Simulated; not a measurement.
# CrKP2S6, a composed functional: a self-consistent calculation at fixed positions

Program: an electronic-structure code (development build), plane waves with its own PAW datasets. The cell is a crystal's, with a point defect. It was generated, and needn't be a real material.

## Input

Lengths are in Å, energies in eV and positions fractional. Keys for the starting density, mixing and convergence are left out.

```yaml
crystal:
  lattice:
    - [4.336424, 4.971974, 0.023799]
    - [4.327381, -4.96394, 0.177785]
    - [0.74295, 0.101142, -6.477827]
  atoms:
    - { symbol: Cr, position: [0.510621, 0.502701, 0.991436] }
    - { symbol: K, position: [0.089023, 0.901885, 0.497395] }
    - { symbol: P, position: [0.043738, 0.358799, 0.926165] }
    - { symbol: P, position: [0.642016, 0.963955, 0.081305] }
    - { symbol: S, position: [0.824171, 0.486098, 0.754267] }
    - { symbol: S, position: [0.531834, 0.183195, 0.229677] }
    - { symbol: S, position: [0.510478, 0.851535, 0.816086] }
    - { symbol: S, position: [0.139917, 0.485965, 0.187149] }
    - { symbol: S, position: [0.323153, 0.366402, 0.710978] }
    - { symbol: S, position: [0.988772, 0.019398, 0.993801] }
kpoints:
  mp_grid: { grid: [3, 3, 3], shift: [0.5, 0.5, 0.5] }
magnetization:
  spin_polarized: true
scf:
  occupations: { method: fermi_dirac }
hamiltonian:
  pseudopotentials: { kind: paw }
  xc: { exchange: r2scan, correlation: pbesol }
total_charge: 2
basis:
  ecutwfc: 500
```

## Result

- Free energy: -11917.1464 eV per cell, -1191.7146 eV per atom (its zero depends on the PAW datasets)
- Energy extrapolated to zero smearing: -11917.0724 eV per cell
- Valence electrons: 67
- k-points at the start of the run: 14
- Spin: collinear
- Total spin moment of the cell: about 3.1 μB

Electrons near each atom are the smooth valence density's integral over a sphere (radii in Å: Cr 1.40, K 1.40, P 1.39, S 1.32). The spheres may overlap, only waves up to 11 Å⁻¹ are summed, and the values aren't ionic charges. The spin moments are the program's own, from other spheres that don't overlap.

| Atom | Electrons | Spin moment, μB |
|---|---|---|
| Cr 1 | 12.80 | 3.01 |
| K 2 | 7.77 | 0.00 |
| P 3 | 4.94 | 0.02 |
| P 4 | 4.83 | 0.11 |
| S 5 | 5.23 | -0.10 |
| S 6 | 5.39 | 0.00 |
| S 7 | 5.20 | -0.01 |
| S 8 | 5.31 | -0.10 |
| S 9 | 5.15 | -0.21 |
| S 10 | 5.18 | 0.00 |

Long-wave Fourier components of the smooth valence density, as its integral over the cell times exp(-iG·r), in electrons:

| h k l | d, Å | Re | Im |
|---|---|---|---|
| 0 1 0 | 6.519 | -8.24 | -3.34 |
| 1 0 0 | 6.510 | -6.31 | -3.48 |
| 0 0 1 | 6.491 | 20.1 | 5.52 |
| 1 -1 0 | 4.966 | 10.2 | 0.81 |
| 1 0 1 | 4.816 | -14.0 | 5.34 |
| 0 1 1 | 4.715 | -14.2 | -9.59 |
| 0 1 -1 | 4.493 | -9.05 | 1.19 |
| 1 0 -1 | 4.405 | -11.3 | 6.14 |
| 1 1 0 | 4.315 | 7.70 | 3.16 |
| 1 -1 1 | 4.005 | 6.41 | 16.4 |
| 1 -1 -1 | 3.886 | 7.96 | 6.87 |
| 1 1 1 | 3.754 | 12.3 | -2.64 |
| 1 1 -1 | 3.452 | -5.57 | -0.93 |
| 0 2 0 | 3.260 | 18.2 | 11.2 |

This state isn't known to be the ground state.
